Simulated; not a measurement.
# Pd4B4, PBE: a self-consistent calculation at fixed positions

Program: an electronic-structure code (development build), plane waves with its own PAW datasets. The cell is a known structure type with other elements put in, then strained and with its atoms displaced. It was generated, and needn't be a real material.

## Input

Lengths are in Å, energies in eV and positions fractional. Keys for the starting density, mixing and convergence are left out.

```yaml
crystal:
  lattice:
    - [5.133388, 0.016428, -0.046469]
    - [0.016094, 5.1118, 0.008956]
    - [-0.024851, 0.004889, 2.77628]
  atoms:
    - { symbol: Pd, position: [0.182122, 0.007968, 0.251561] }
    - { symbol: Pd, position: [0.814425, 0.9906, 0.745193] }
    - { symbol: Pd, position: [0.683876, 0.492182, 0.754639] }
    - { symbol: Pd, position: [0.316691, 0.513235, 0.233513] }
    - { symbol: B, position: [0.593997, 0.18947, 0.255783] }
    - { symbol: B, position: [0.412039, 0.804294, 0.74798] }
    - { symbol: B, position: [0.090763, 0.291282, 0.748957] }
    - { symbol: B, position: [0.914065, 0.692425, 0.250411] }
kpoints:
  mp_grid: { grid: [4, 4, 6], shift: [0.0, 0.5, 0.5] }
magnetization:
  spin_polarized: false
scf:
  occupations: { method: fermi_dirac }
  lower_state_search: "off"
hamiltonian:
  pseudopotentials: { kind: paw }
  xc: pbe
basis:
  ecutwfc: 420
```

## Result

- Free energy: -28507.6436 eV per cell, -3563.4555 eV per atom (its zero depends on the PAW datasets)
- Energy extrapolated to zero smearing: -28507.5940 eV per cell
- Valence electrons: 84
- k-points at the start of the run: 48
- Spin: not polarised

Electrons near each atom are the smooth valence density's integral over a sphere (radii in Å: Pd 1.40, B 1.15). The spheres may overlap, only waves up to 11 Å⁻¹ are summed, and the values aren't ionic charges.

| Atom | Electrons |
|---|---|
| Pd 1 | 18.57 |
| Pd 2 | 18.57 |
| Pd 3 | 18.49 |
| Pd 4 | 18.47 |
| B 5 | 3.24 |
| B 6 | 3.28 |
| B 7 | 3.27 |
| B 8 | 3.24 |

Long-wave Fourier components of the smooth valence density, as its integral over the cell times exp(-iG·r), in electrons:

| h k l | d, Å | Re | Im |
|---|---|---|---|
| 1 0 0 | 5.133 | -0.01 | 0.17 |
| 0 1 0 | 5.112 | 0.24 | 0.62 |
| 1 1 0 | 3.634 | 19.7 | -0.19 |
| 1 -1 0 | 3.610 | 19.0 | 0.27 |
| 0 0 1 | 2.776 | 0.94 | 0.05 |
| 2 0 0 | 2.566 | -25.4 | -0.31 |
| 0 2 0 | 2.556 | 36.6 | -0.77 |
| 1 0 -1 | 2.460 | 32.5 | -0.63 |
| 0 1 1 | 2.443 | -1.43 | 0.06 |
| 0 1 -1 | 2.436 | -1.92 | 0.10 |
| 1 0 1 | 2.424 | -33.3 | -1.06 |
| 2 1 0 | 2.299 | -4.27 | -0.58 |
| 1 2 0 | 2.294 | -2.98 | 0.42 |
| 2 -1 0 | 2.288 | 4.14 | -0.21 |

This state isn't known to be the ground state.
